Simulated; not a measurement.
# I8Zr4, PBE +U: a self-consistent calculation at fixed positions

Program: an electronic-structure code (development build), plane waves with its own PAW datasets. The cell matches entry 1537359 of the Crystallography Open Database, at 1.033 times its volume per atom.

## Input

Lengths are in Å, energies in eV and positions fractional. Keys for the starting density, mixing and convergence are left out.

```yaml
crystal:
  lattice:
    - [6.895932, 0.0, 0.0]
    - [0.0, 3.782097, 0.0]
    - [-1.489343, 0.0, 15.027471]
  atoms:
    - { symbol: I, position: [0.0545, 0.25, 0.8901] }
    - { symbol: I, position: [0.9455, 0.75, 0.1099] }
    - { symbol: I, position: [0.4498, 0.25, 0.1473] }
    - { symbol: I, position: [0.5502, 0.75, 0.8527] }
    - { symbol: Zr, position: [0.688, 0.25, 0.9969] }
    - { symbol: Zr, position: [0.312, 0.75, 0.0031] }
    - { symbol: Zr, position: [0.1892, 0.25, 0.5036] }
    - { symbol: Zr, position: [0.8108, 0.75, 0.4964] }
    - { symbol: I, position: [0.6031, 0.25, 0.6095] }
    - { symbol: I, position: [0.3969, 0.75, 0.3905] }
    - { symbol: I, position: [0.8881, 0.25, 0.3528] }
    - { symbol: I, position: [0.1119, 0.75, 0.6472] }
kpoints:
  mp_grid: { grid: [3, 5, 2], shift: [0.5, 0.0, 0.0] }
magnetization:
  spin_polarized: false
scf:
  occupations: { method: gaussian, width: 0.0775 }
  lower_state_search: "off"
hamiltonian:
  pseudopotentials: { kind: paw }
  xc: pbe
  hubbard:
    projectors: all-electron-ortho-atomic
    sites: [{ species: Zr, l: d, u_eff: 5.78 }]
basis:
  ecutwfc: 420
```

## Result

- Free energy: -76826.6703 eV per cell, -6402.2225 eV per atom (its zero depends on the PAW datasets)
- Energy extrapolated to zero smearing: -76826.6702 eV per cell
- Valence electrons: 184
- k-points at the start of the run: 12
- Spin: not polarised

Electrons near each atom are the smooth valence density's integral over a sphere (radii in Å: I 1.40, Zr 1.40). The spheres may overlap, only waves up to 11 Å⁻¹ are summed, and the values aren't ionic charges.

| Atom | Electrons |
|---|---|
| I 1 | 15.19 |
| I 2 | 15.19 |
| I 3 | 15.20 |
| I 4 | 15.20 |
| Zr 5 | 9.93 |
| Zr 6 | 9.93 |
| Zr 7 | 9.94 |
| Zr 8 | 9.94 |
| I 9 | 15.20 |
| I 10 | 15.20 |
| I 11 | 15.20 |
| I 12 | 15.20 |

Eigenvalues of the Hubbard occupation matrices (for one spin):

- Zr 5 4d: 0.07 0.17 0.20 0.28 0.76
- Zr 6 4d: 0.07 0.17 0.20 0.28 0.76
- Zr 7 4d: 0.07 0.17 0.20 0.29 0.76
- Zr 8 4d: 0.07 0.17 0.20 0.29 0.76

Long-wave Fourier components of the smooth valence density, as its integral over the cell times exp(-iG·r), in electrons:

| h k l | d, Å | Re | Im |
|---|---|---|---|
| 0 0 1 | 15.027 | -0.07 | 0.00 |
| 0 0 2 | 7.514 | 36.4 | 0.00 |
| 1 0 0 | 6.862 | -1.44 | 0.00 |
| 1 0 -1 | 6.489 | -8.76 | 0.00 |
| 1 0 1 | 6.022 | -2.60 | 0.00 |
| 1 0 -2 | 5.336 | 3.36 | 0.00 |
| 0 0 3 | 5.009 | -0.19 | 0.00 |
| 1 0 2 | 4.835 | 0.65 | 0.00 |
| 1 0 -3 | 4.250 | 10.2 | 0.00 |
| 1 0 3 | 3.868 | 4.55 | 0.00 |
| 0 0 4 | 3.757 | -55.4 | 0.00 |
| 0 1 1 | 3.668 | -7.05 | 0.00 |
| 0 1 -1 | 3.668 | 7.05 | 0.00 |
| 1 0 -4 | 3.441 | -16.7 | 0.00 |

A later search on this cell and these settings reached a lower state, so the state above isn't the ground state.
